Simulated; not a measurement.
# Ge2Cu4Cd2Se8, PBE: a self-consistent calculation at fixed positions

Program: an electronic-structure code (development build), plane waves with its own PAW datasets. The cell is a crystal's, with a point defect. It was generated, and needn't be a real material.

## Input

Lengths are in Å, energies in eV and positions fractional. Keys for the starting density, mixing and convergence are left out.

```yaml
crystal:
  lattice:
    - [-2.883955, 8.630289, 5.527917]
    - [5.755144, -0.002259, -0.003113]
    - [2.879436, 2.884963, -5.54306]
  atoms:
    - { symbol: Ge, position: [0.248866, 0.490163, 0.252287] }
    - { symbol: Ge, position: [0.754173, 0.502816, 0.746006] }
    - { symbol: Cu, position: [0.125357, 0.752013, 0.617378] }
    - { symbol: Cu, position: [0.6188, 0.750638, 0.12694] }
    - { symbol: Cu, position: [0.375925, 0.257226, 0.876146] }
    - { symbol: Cd, position: [0.873087, 0.254224, 0.371843] }
    - { symbol: Se, position: [0.20788, 0.404737, 0.931374] }
    - { symbol: Se, position: [0.712037, 0.409271, 0.439566] }
    - { symbol: Se, position: [0.298344, 0.150161, 0.561172] }
    - { symbol: Se, position: [0.800456, 0.135674, 0.080247] }
    - { symbol: Se, position: [0.4302, 0.868448, 0.157082] }
    - { symbol: Se, position: [0.933493, 0.864045, 0.664467] }
    - { symbol: Se, position: [0.073765, 0.596042, 0.327992] }
    - { symbol: Se, position: [0.569687, 0.605757, 0.824243] }
    - { symbol: Cd, position: [0.002092, 0.00168, 0.998348] }
    - { symbol: Cu, position: [0.505747, 0.00579, 0.496851] }
kpoints:
  mp_grid: { grid: [2, 4, 3], shift: [0.0, 0.0, 0.5] }
magnetization:
  spin_polarized: false
scf:
  occupations: { method: fermi_dirac }
  lower_state_search: "off"
hamiltonian:
  pseudopotentials: { kind: paw }
  xc: pbe
basis:
  ecutwfc: 420
```

## Result

- Free energy: -95355.1638 eV per cell, -5959.6977 eV per atom (its zero depends on the PAW datasets)
- Energy extrapolated to zero smearing: -95355.1539 eV per cell
- Valence electrons: 272
- k-points at the start of the run: 14
- Spin: not polarised

Electrons near each atom are the smooth valence density's integral over a sphere (radii in Å: Ge 1.40, Cu 1.40, Cd 1.40, Se 1.40). The spheres may overlap, only waves up to 11 Å⁻¹ are summed, and the values aren't ionic charges.

| Atom | Electrons |
|---|---|
| Ge 1 | 13.16 |
| Ge 2 | 13.08 |
| Cu 3 | 18.56 |
| Cu 4 | 18.53 |
| Cu 5 | 18.65 |
| Cd 6 | 19.23 |
| Se 7 | 15.15 |
| Se 8 | 15.28 |
| Se 9 | 15.14 |
| Se 10 | 15.25 |
| Se 11 | 15.11 |
| Se 12 | 15.23 |
| Se 13 | 15.25 |
| Se 14 | 15.08 |
| Cd 15 | 18.74 |
| Cu 16 | 18.16 |

Long-wave Fourier components of the smooth valence density, as its integral over the cell times exp(-iG·r), in electrons:

| h k l | d, Å | Re | Im |
|---|---|---|---|
| 1 0 0 | 10.206 | 1.27 | -0.09 |
| 0 0 1 | 6.223 | -1.60 | -1.78 |
| 1 0 -1 | 5.538 | -23.0 | -1.37 |
| 1 0 1 | 5.114 | 0.07 | -3.28 |
| 1 -1 -1 | 5.109 | 0.27 | -2.35 |
| 0 1 0 | 5.105 | -0.14 | -1.11 |
| 2 0 0 | 5.103 | 0.03 | 0.69 |
| 1 -1 0 | 5.016 | 0.88 | 1.61 |
| 0 1 1 | 5.015 | -0.10 | -0.94 |
| 2 -1 -1 | 4.223 | -1.00 | -1.21 |
| 1 1 0 | 4.218 | -2.26 | 1.12 |
| 2 0 -1 | 4.131 | 2.94 | 1.46 |
| 2 -1 0 | 4.072 | -8.65 | -6.47 |
| 1 1 1 | 4.069 | -8.39 | -0.88 |

This state isn't known to be the ground state.
